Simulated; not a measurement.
# Ag3Y3Ge3, PBE: a self-consistent calculation at fixed positions

Program: an electronic-structure code (development build), plane waves with its own PAW datasets. The cell is a known structure type with other elements put in, then strained and with its atoms displaced. It was generated, and needn't be a real material.

## Input

Lengths are in Å, energies in eV and positions fractional. Keys for the starting density, mixing and convergence are left out.

```yaml
crystal:
  lattice:
    - [3.685433, 6.027714, 0.114583]
    - [-3.43687, 5.884206, -0.124437]
    - [0.1412, -0.003361, 4.156035]
  atoms:
    - { symbol: Ag, position: [0.992055, 0.044334, 0.057706] }
    - { symbol: Ag, position: [0.320149, 0.322939, 0.451665] }
    - { symbol: Ag, position: [0.676873, 0.67694, 0.522631] }
    - { symbol: "Y", position: [0.569817, 0.407937, 0.017867] }
    - { symbol: "Y", position: [0.413591, 0.986858, 0.057787] }
    - { symbol: "Y", position: [0.937779, 0.63919, 0.045569] }
    - { symbol: Ge, position: [0.228621, 0.795978, 0.479097] }
    - { symbol: Ge, position: [0.7471, 0.039876, 0.49559] }
    - { symbol: Ge, position: [0.976057, 0.237824, 0.543024] }
kpoints:
  mp_grid: { grid: [3, 3, 4], shift: [0.0, 0.0, 0.0] }
magnetization:
  spin_polarized: false
scf:
  occupations: { method: methfessel_paxton, width: 0.2386 }
  lower_state_search: "off"
hamiltonian:
  pseudopotentials: { kind: paw }
  xc: pbe
basis:
  ecutwfc: 420
```

## Result

- Free energy: -47203.3378 eV per cell, -5244.8153 eV per atom (its zero depends on the PAW datasets)
- Energy extrapolated to zero smearing: -47203.3380 eV per cell
- Valence electrons: 132
- k-points at the start of the run: 19
- Spin: not polarised

Electrons near each atom are the smooth valence density's integral over a sphere (radii in Å: Ag 1.40, Y 1.40, Ge 1.40). The spheres may overlap, only waves up to 11 Å⁻¹ are summed, and the values aren't ionic charges.

| Atom | Electrons |
|---|---|
| Ag 1 | 18.58 |
| Ag 2 | 18.28 |
| Ag 3 | 18.39 |
| Y 4 | 8.99 |
| Y 5 | 9.07 |
| Y 6 | 8.98 |
| Ge 7 | 13.03 |
| Ge 8 | 13.18 |
| Ge 9 | 13.27 |

Long-wave Fourier components of the smooth valence density, as the integral over the cell of the density times exp(-iG·r), in electrons:

| h k l | d, Å | Re | Im |
|---|---|---|---|
| 1 0 0 | 6.215 | 8.58 | 5.30 |
| 0 1 0 | 5.994 | 13.7 | -5.57 |
| 1 1 0 | 5.952 | 7.47 | -5.81 |
| 0 0 1 | 4.149 | -28.1 | -12.0 |
| 1 -1 0 | 3.553 | 24.0 | 7.11 |
| 1 0 1 | 3.545 | 1.50 | 0.06 |
| 2 1 0 | 3.527 | 24.8 | -11.9 |
| 0 1 -1 | 3.509 | 9.05 | 5.08 |
| 1 1 -1 | 3.410 | 4.25 | 0.56 |
| 1 2 0 | 3.405 | 30.5 | -4.62 |
| 1 1 1 | 3.398 | 16.4 | -2.49 |
| 1 0 -1 | 3.363 | 15.2 | 0.93 |
| 0 1 1 | 3.321 | 5.57 | -4.28 |
| 2 0 0 | 3.107 | -3.51 | 5.35 |

This state isn't known to be the ground state.
